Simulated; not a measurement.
# Fe2N4C2, a composed functional: a self-consistent calculation at fixed positions

Program: an electronic-structure code (development build), plane waves with its own PAW datasets. The cell is strained, with displaced atoms. It was generated, and needn't be a real material.

## Input

Lengths are in Å, energies in eV and positions fractional. Keys for the starting density, mixing and convergence are left out.

```yaml
crystal:
  lattice:
    - [1.662338, 2.85159, -0.016752]
    - [-1.741573, 2.897336, -0.008111]
    - [-0.024851, -0.041282, 9.603992]
  atoms:
    - { symbol: Fe, position: [0.036124, 0.973873, 0.501308] }
    - { symbol: Fe, position: [0.025221, 0.004572, 0.007188] }
    - { symbol: "N", position: [0.678913, 0.655668, 0.380101] }
    - { symbol: "N", position: [0.356691, 0.313848, 0.873353] }
    - { symbol: "N", position: [0.640313, 0.682462, 0.121798] }
    - { symbol: "N", position: [0.307941, 0.34835, 0.613819] }
    - { symbol: C, position: [0.659012, 0.665287, 0.260438] }
    - { symbol: C, position: [0.341308, 0.315718, 0.74602] }
kpoints:
  mp_grid: { grid: [5, 4, 1], shift: [0, 0, 0] }
magnetization:
  spin_polarized: false
scf:
  occupations: { method: fermi_dirac }
hamiltonian:
  pseudopotentials: { kind: paw }
  xc:
    exchange: pbe
    correlation: pbe
    exx: { coeff: 0.346, omega: 0.303 }
basis:
  ecutwfc: 420
```

## Result

The hybrid ran on the mesh above. Its free energy and density were then corrected to a 6×6×2 mesh, by adding the change that a PBE run showed between the two meshes.

- Free energy: -10990.3297 eV per cell, -1373.7912 eV per atom (its zero depends on the PAW datasets)
- Valence electrons: 60
- k-points at the start of the run: 11
- Spin: not polarised

Electrons near each atom are the smooth valence density's integral over a sphere (radii in Å: Fe 1.40, N 1.02, C 1.06). The spheres may overlap, only waves up to 11 Å⁻¹ are summed, and the values aren't ionic charges.

| Atom | Electrons |
|---|---|
| Fe 1 | 15.27 |
| Fe 2 | 15.17 |
| N 3 | 5.52 |
| N 4 | 5.33 |
| N 5 | 5.16 |
| N 6 | 5.28 |
| C 7 | 5.16 |
| C 8 | 5.05 |

Long-wave Fourier components of the smooth valence density, as the integral over the cell of the density times exp(-iG·r), in electrons:

| h k l | d, Å | Re | Im |
|---|---|---|---|
| 0 0 1 | 9.604 | -0.63 | -0.58 |
| 0 0 2 | 4.802 | 22.4 | -1.29 |
| 0 0 3 | 3.201 | -0.33 | -1.33 |
| 0 1 0 | 2.964 | 13.9 | 1.44 |
| 1 0 0 | 2.894 | 12.8 | -4.40 |
| 1 1 0 | 2.874 | 13.4 | -3.07 |
| 0 1 1 | 2.832 | 12.4 | -2.34 |
| 0 1 -1 | 2.832 | -10.1 | -1.97 |
| 1 0 -1 | 2.778 | -11.4 | 1.03 |
| 1 0 1 | 2.764 | 9.79 | 0.66 |
| 1 1 -1 | 2.760 | 11.3 | -0.59 |
| 1 1 1 | 2.746 | -10.6 | -2.11 |
| 0 1 2 | 2.522 | 21.7 | 0.37 |
| 0 1 -2 | 2.522 | 21.1 | 2.55 |

This state isn't known to be the ground state. Spin polarisation was switched off, and a magnetic state may lie much lower.
